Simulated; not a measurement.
# Os2Si2Th, r2SCAN: a self-consistent calculation at fixed positions

Program: an electronic-structure code (development build), plane waves with its own PAW datasets. The cell is a known structure type with other elements put in, then strained and with its atoms displaced. It was generated, and needn't be a real material.

## Input

Lengths are in Å, energies in eV and positions fractional. Keys for the starting density, mixing and convergence are left out.

```yaml
crystal:
  lattice:
    - [0.040614, 4.098851, -0.027199]
    - [4.13957, 0.040614, -0.198403]
    - [2.327752, 2.102313, -4.978298]
  atoms:
    - { symbol: Os, position: [0.684602, 0.220262, 0.525048] }
    - { symbol: Os, position: [0.272009, 0.824934, 0.500083] }
    - { symbol: Si, position: [0.401346, 0.434383, 0.25483] }
    - { symbol: Si, position: [0.595462, 0.625969, 0.752483] }
    - { symbol: Th, position: [0.973954, 0.921127, 0.007776] }
kpoints:
  mp_grid: { grid: [5, 5, 4], shift: [0.5, 0.0, 0.5] }
magnetization:
  spin_polarized: false
scf:
  occupations: { method: gaussian, width: 0.0713 }
  lower_state_search: "off"
hamiltonian:
  pseudopotentials: { kind: paw }
  xc: r2scan
basis:
  ecutwfc: 500
```

## Result

- Free energy: -37318.4130 eV per cell, -7463.6826 eV per atom (its zero depends on the PAW datasets)
- Energy extrapolated to zero smearing: -37318.4097 eV per cell
- Valence electrons: 52
- k-points at the start of the run: 50
- Spin: not polarised

Electrons near each atom are the smooth valence density's integral over a sphere (radii in Å: Os 1.40, Si 1.40, Th 1.40). The spheres may overlap, only waves up to 11 Å⁻¹ are summed, and the values aren't ionic charges.

| Atom | Electrons |
|---|---|
| Os 1 | 15.55 |
| Os 2 | 15.45 |
| Si 3 | 4.57 |
| Si 4 | 4.46 |
| Th 5 | 8.74 |

Long-wave Fourier components of the smooth valence density, as its integral over the cell times exp(-iG·r), in electrons:

| h k l | d, Å | Re | Im |
|---|---|---|---|
| 0 0 1 | 4.848 | -17.9 | 1.64 |
| 0 1 1 | 3.934 | -2.27 | 4.42 |
| 1 0 1 | 3.791 | 7.97 | 0.95 |
| 1 0 0 | 3.759 | -3.46 | 0.07 |
| 0 1 0 | 3.670 | 8.98 | 2.21 |
| 1 1 1 | 2.935 | -10.6 | 3.00 |
| 1 -1 0 | 2.880 | -11.6 | -5.61 |
| 0 1 2 | 2.672 | 6.63 | 0.03 |
| 1 1 2 | 2.601 | 15.5 | -0.72 |
| 1 0 2 | 2.553 | 1.79 | 0.24 |
| 1 -1 -1 | 2.543 | 16.6 | 4.62 |
| 1 0 -1 | 2.523 | 8.12 | 1.61 |
| 0 1 -1 | 2.433 | -3.13 | 1.40 |
| 1 1 0 | 2.429 | 13.6 | 1.19 |

This state isn't known to be the ground state.
